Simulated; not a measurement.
# F10RbMg3Sr2, LDA: a self-consistent calculation at fixed positions

Program: an electronic-structure code (development build), plane waves with its own PAW datasets. The cell is a known structure type with other elements put in, at an estimated volume. It was generated, and needn't be a real material.

## Input

Lengths are in Å, energies in eV and positions fractional. Keys for the starting density, mixing and convergence are left out.

```yaml
crystal:
  lattice:
    - [4.064122, 0.0, 0.0]
    - [0.0, 4.064122, 0.0]
    - [0.0, 0.0, 15.936525]
  atoms:
    - { symbol: F, position: [0.0, 0.5, 0.265] }
    - { symbol: F, position: [0.5, 0.0, 0.265] }
    - { symbol: F, position: [0.0, 0.5, 0.735] }
    - { symbol: F, position: [0.5, 0.0, 0.735] }
    - { symbol: F, position: [0.0, 0.0, 0.4] }
    - { symbol: F, position: [0.0, 0.0, 0.6] }
    - { symbol: Rb, position: [0.5, 0.5, 0.5] }
    - { symbol: F, position: [0.0, 0.5, 0.0] }
    - { symbol: F, position: [0.5, 0.0, 0.0] }
    - { symbol: Mg, position: [0.0, 0.0, 0.0] }
    - { symbol: Mg, position: [0.0, 0.0, 0.2887] }
    - { symbol: Mg, position: [0.0, 0.0, 0.7113] }
    - { symbol: Sr, position: [0.5, 0.5, 0.1461] }
    - { symbol: Sr, position: [0.5, 0.5, 0.8539] }
    - { symbol: F, position: [0.0, 0.0, 0.129] }
    - { symbol: F, position: [0.0, 0.0, 0.871] }
kpoints:
  mp_grid: { grid: [5, 5, 2], shift: [0.5, 0.5, 0.5] }
magnetization:
  spin_polarized: false
scf:
  occupations: { method: fermi_dirac }
  lower_state_search: "off"
hamiltonian:
  pseudopotentials: { kind: paw }
  xc: lda
basis:
  ecutwfc: 420
```

## Result

- Free energy: -23726.3560 eV per cell, -1482.8973 eV per atom (its zero depends on the PAW datasets)
- Energy extrapolated to zero smearing: -23726.3255 eV per cell
- Valence electrons: 129
- k-points at the start of the run: 6
- Spin: not polarised

Electrons near each atom are the smooth valence density's integral over a sphere (radii in Å: F 0.96, Rb 1.40, Mg 1.40, Sr 1.40). The spheres may overlap, only waves up to 11 Å⁻¹ are summed, and the values aren't ionic charges.

| Atom | Electrons |
|---|---|
| F 1 | 6.69 |
| F 2 | 6.69 |
| F 3 | 6.69 |
| F 4 | 6.69 |
| F 5 | 6.70 |
| F 6 | 6.70 |
| Rb 7 | 7.41 |
| F 8 | 6.69 |
| F 9 | 6.69 |
| Mg 10 | 9.67 |
| Mg 11 | 9.86 |
| Mg 12 | 9.86 |
| Sr 13 | 7.92 |
| Sr 14 | 7.92 |
| F 15 | 6.67 |
| F 16 | 6.67 |

Long-wave Fourier components of the smooth valence density, as its integral over the cell times exp(-iG·r), in electrons:

| h k l | d, Å | Re | Im |
|---|---|---|---|
| 0 0 1 | 15.937 | 17.6 | 0.00 |
| 0 0 2 | 7.968 | -13.4 | 0.00 |
| 0 0 3 | 5.312 | 14.4 | 0.00 |
| 0 1 0 | 4.064 | 30.8 | 0.00 |
| 1 0 0 | 4.064 | 30.8 | 0.00 |
| 0 0 4 | 3.984 | 24.7 | 0.00 |
| 0 1 1 | 3.938 | 0.65 | 0.00 |
| 0 1 -1 | 3.938 | 0.65 | 0.00 |
| 1 0 1 | 3.938 | 0.65 | 0.00 |
| 1 0 -1 | 3.938 | 0.65 | 0.00 |
| 0 1 2 | 3.620 | -4.83 | 0.00 |
| 0 1 -2 | 3.620 | -4.83 | 0.00 |
| 1 0 2 | 3.620 | -4.83 | 0.00 |
| 1 0 -2 | 3.620 | -4.83 | 0.00 |

This state isn't known to be the ground state.
